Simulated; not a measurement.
# Lu2Zn2Sn2, r2SCAN: a self-consistent calculation at fixed positions

Program: an electronic-structure code (development build), plane waves with its own PAW datasets. The cell is a known structure type with other elements put in, at an estimated volume. It was generated, and needn't be a real material.

## Input

Lengths are in Å, energies in eV and positions fractional. Keys for the starting density, mixing and convergence are left out.

```yaml
crystal:
  lattice:
    - [2.342258, 4.056908, 0.0]
    - [-2.342258, 4.056908, 0.0]
    - [0.0, 0.0, 7.533113]
  atoms:
    - { symbol: Lu, position: [0.0, 0.0, 0.25] }
    - { symbol: Lu, position: [0.0, 0.0, 0.75] }
    - { symbol: Zn, position: [0.3333, 0.3334, 0.0619] }
    - { symbol: Zn, position: [0.6666, 0.6667, 0.5619] }
    - { symbol: Sn, position: [0.3333, 0.3334, 0.4778] }
    - { symbol: Sn, position: [0.6666, 0.6667, 0.9778] }
kpoints:
  mp_grid: { grid: [5, 5, 3], shift: [0.0, 0.0, 0.0] }
magnetization:
  spin_polarized: false
scf:
  occupations: { method: fermi_dirac, width: 0.0978 }
  lower_state_search: "off"
hamiltonian:
  pseudopotentials: { kind: paw }
  xc: r2scan
basis:
  ecutwfc: 500
```

## Result

- Free energy: -48218.4444 eV per cell, -8036.4074 eV per atom (its zero depends on the PAW datasets)
- Energy extrapolated to zero smearing: -48218.3801 eV per cell
- Valence electrons: 102
- k-points at the start of the run: 24
- Spin: not polarised

Electrons near each atom are the smooth valence density's integral over a sphere (radii in Å: Lu 1.40, Zn 1.40, Sn 1.40). The spheres may overlap, only waves up to 11 Å⁻¹ are summed, and the values aren't ionic charges.

| Atom | Electrons |
|---|---|
| Lu 1 | 22.79 |
| Lu 2 | 22.79 |
| Zn 3 | 11.27 |
| Zn 4 | 11.27 |
| Sn 5 | 12.32 |
| Sn 6 | 12.32 |

Long-wave Fourier components of the smooth valence density, as its integral over the cell times exp(-iG·r), in electrons:

| h k l | d, Å | Re | Im |
|---|---|---|---|
| 0 1 0 | 4.057 | 19.7 | 0.01 |
| 1 0 0 | 4.057 | 19.7 | -0.01 |
| 1 1 0 | 4.057 | 19.7 | 0.00 |
| 0 0 2 | 3.767 | -6.26 | -7.95 |
| 0 1 1 | 3.572 | -8.32 | 1.31 |
| 0 1 -1 | 3.572 | 8.32 | 1.30 |
| 1 0 1 | 3.572 | -8.32 | 1.30 |
| 1 0 -1 | 3.572 | 8.32 | 1.31 |
| 1 1 1 | 3.572 | 8.32 | -1.30 |
| 1 1 -1 | 3.572 | -8.32 | -1.30 |
| 0 1 2 | 2.760 | -45.4 | 3.57 |
| 0 1 -2 | 2.760 | -45.4 | -3.57 |
| 1 0 2 | 2.760 | -45.4 | 3.57 |
| 1 0 -2 | 2.760 | -45.4 | -3.57 |

This state isn't known to be the ground state.
